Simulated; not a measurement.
# MnKCs2F6, r2SCAN: a self-consistent calculation at fixed positions

Program: an electronic-structure code (development build), plane waves with its own PAW datasets. The cell is strained, with displaced atoms. It was generated, and needn't be a real material.

## Input

Lengths are in Å, energies in eV and positions fractional. Keys for the starting density, mixing and convergence are left out.

```yaml
crystal:
  lattice:
    - [0.14388, 4.65111, 4.735369]
    - [4.657615, 0.100893, 4.778357]
    - [4.676381, 4.712864, 0.082127]
  atoms:
    - { symbol: Mn, position: [0.995259, 0.925144, 0.035632], spin: 4.5 }
    - { symbol: K, position: [0.448519, 0.536909, 0.528112] }
    - { symbol: Cs, position: [0.265748, 0.232628, 0.252532] }
    - { symbol: Cs, position: [0.776537, 0.750952, 0.778608] }
    - { symbol: F, position: [0.221466, 0.215791, 0.760495] }
    - { symbol: F, position: [0.781606, 0.791952, 0.201562] }
    - { symbol: F, position: [0.805594, 0.235342, 0.187226] }
    - { symbol: F, position: [0.212635, 0.720229, 0.841542] }
    - { symbol: F, position: [0.177191, 0.844438, 0.216186] }
    - { symbol: F, position: [0.815192, 0.203029, 0.811631] }
kpoints:
  mp_grid: { grid: [4, 4, 4], shift: [0.0, 0.0, 0.0] }
magnetization:
  spin_polarized: true
scf:
  occupations: { method: fermi_dirac }
hamiltonian:
  pseudopotentials: { kind: paw }
  xc: r2scan
basis:
  ecutwfc: 500
```

## Result

- Free energy: -21686.9431 eV per cell, -2168.6943 eV per atom (its zero depends on the PAW datasets)
- Energy extrapolated to zero smearing: -21686.9214 eV per cell
- Valence electrons: 84
- k-points at the start of the run: 36
- Spin: collinear
- Total spin moment of the cell: about 4.0 μB

Electrons near each atom are the smooth valence density's integral over a sphere (radii in Å: Mn 1.40, K 1.40, Cs 1.40, F 0.96). The spheres may overlap, only waves up to 11 Å⁻¹ are summed, and the values aren't ionic charges. The spin moments are the program's own, from other spheres that don't overlap.

| Atom | Electrons | Spin moment, μB |
|---|---|---|
| Mn 1 | 15.80 | 2.96 |
| K 2 | 7.87 | 0.00 |
| Cs 3 | 6.68 | 0.00 |
| Cs 4 | 6.68 | 0.00 |
| F 5 | 6.67 | -0.03 |
| F 6 | 6.84 | 0.05 |
| F 7 | 6.69 | 0.03 |
| F 8 | 6.79 | 0.08 |
| F 9 | 6.77 | 0.08 |
| F 10 | 6.72 | 0.06 |

Long-wave Fourier components of the smooth valence density, as its integral over the cell times exp(-iG·r), in electrons:

| h k l | d, Å | Re | Im |
|---|---|---|---|
| 1 1 1 | 5.492 | 11.9 | 3.66 |
| 0 0 1 | 5.365 | 18.9 | -2.18 |
| 0 1 0 | 5.333 | 13.3 | 6.06 |
| 1 0 0 | 5.268 | 18.3 | -2.07 |
| 1 1 0 | 4.714 | 20.0 | 7.16 |
| 1 0 1 | 4.629 | 24.0 | 1.30 |
| 0 1 1 | 4.592 | 20.8 | -1.54 |
| 1 2 1 | 3.334 | 9.01 | -1.60 |
| 1 1 2 | 3.319 | 15.4 | 3.41 |
| 2 1 1 | 3.316 | 14.6 | 2.46 |
| 0 1 -1 | 3.291 | 11.4 | 11.9 |
| 1 0 -1 | 3.246 | 14.4 | 7.42 |
| 1 -1 0 | 3.204 | 13.9 | -1.80 |
| 2 2 1 | 2.868 | -2.43 | 5.18 |

This state isn't known to be the ground state.
